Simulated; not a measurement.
# AgBr2, PBE: a self-consistent calculation at fixed positions

Program: an electronic-structure code (development build), plane waves with its own PAW datasets. The cell is a known structure type with other elements put in, then strained and with its atoms displaced. It was generated, and needn't be a real material.

## Input

Lengths are in Å, energies in eV and positions fractional. Keys for the starting density, mixing and convergence are left out.

```yaml
crystal:
  lattice:
    - [1.932216, 3.329563, -0.005241]
    - [-1.866939, 3.291875, -0.05201]
    - [0.051927, -2.25922, 5.981032]
  atoms:
    - { symbol: Ag, position: [0.985174, 0.016767, 0.013154] }
    - { symbol: Br, position: [0.250035, 0.244437, 0.740927] }
    - { symbol: Br, position: [0.756971, 0.748768, 0.254277] }
kpoints:
  mp_grid: { grid: [6, 6, 3], shift: [0.5, 0.0, 0.5] }
magnetization:
  spin_polarized: false
scf:
  occupations: { method: fermi_dirac }
  lower_state_search: "off"
hamiltonian:
  pseudopotentials: { kind: paw }
  xc: pbe
basis:
  ecutwfc: 420
```

## Result

- Free energy: -13157.3434 eV per cell, -4385.7811 eV per atom (its zero depends on the PAW datasets)
- Energy extrapolated to zero smearing: -13157.2790 eV per cell
- Valence electrons: 33
- k-points at the start of the run: 54
- Spin: not polarised

Electrons near each atom are the smooth valence density's integral over a sphere (radii in Å: Ag 1.40, Br 1.40). The spheres may overlap, only waves up to 11 Å⁻¹ are summed, and the values aren't ionic charges.

| Atom | Electrons |
|---|---|
| Ag 1 | 18.03 |
| Br 2 | 6.01 |
| Br 3 | 6.08 |

Long-wave Fourier components of the smooth valence density, as its integral over the cell times exp(-iG·r), in electrons:

| h k l | d, Å | Re | Im |
|---|---|---|---|
| 0 0 1 | 5.960 | 16.3 | -1.38 |
| 1 0 0 | 3.275 | 13.4 | 1.23 |
| 1 1 -1 | 3.265 | 13.3 | 0.93 |
| 0 1 0 | 3.196 | 13.1 | -1.38 |
| 1 0 -1 | 3.102 | 6.70 | 2.49 |
| 0 1 -1 | 3.098 | 6.89 | -0.33 |
| 1 1 0 | 3.086 | 6.90 | -0.15 |
| 0 0 2 | 2.980 | 6.82 | -2.24 |
| 1 0 1 | 2.683 | 16.0 | 0.09 |
| 1 1 -2 | 2.683 | 15.8 | 1.64 |
| 0 1 1 | 2.600 | 15.2 | -1.97 |
| 0 1 -2 | 2.449 | 10.8 | 0.63 |
| 1 0 -2 | 2.419 | 10.3 | 2.69 |
| 1 1 1 | 2.408 | 10.6 | -0.99 |

This state isn't known to be the ground state.
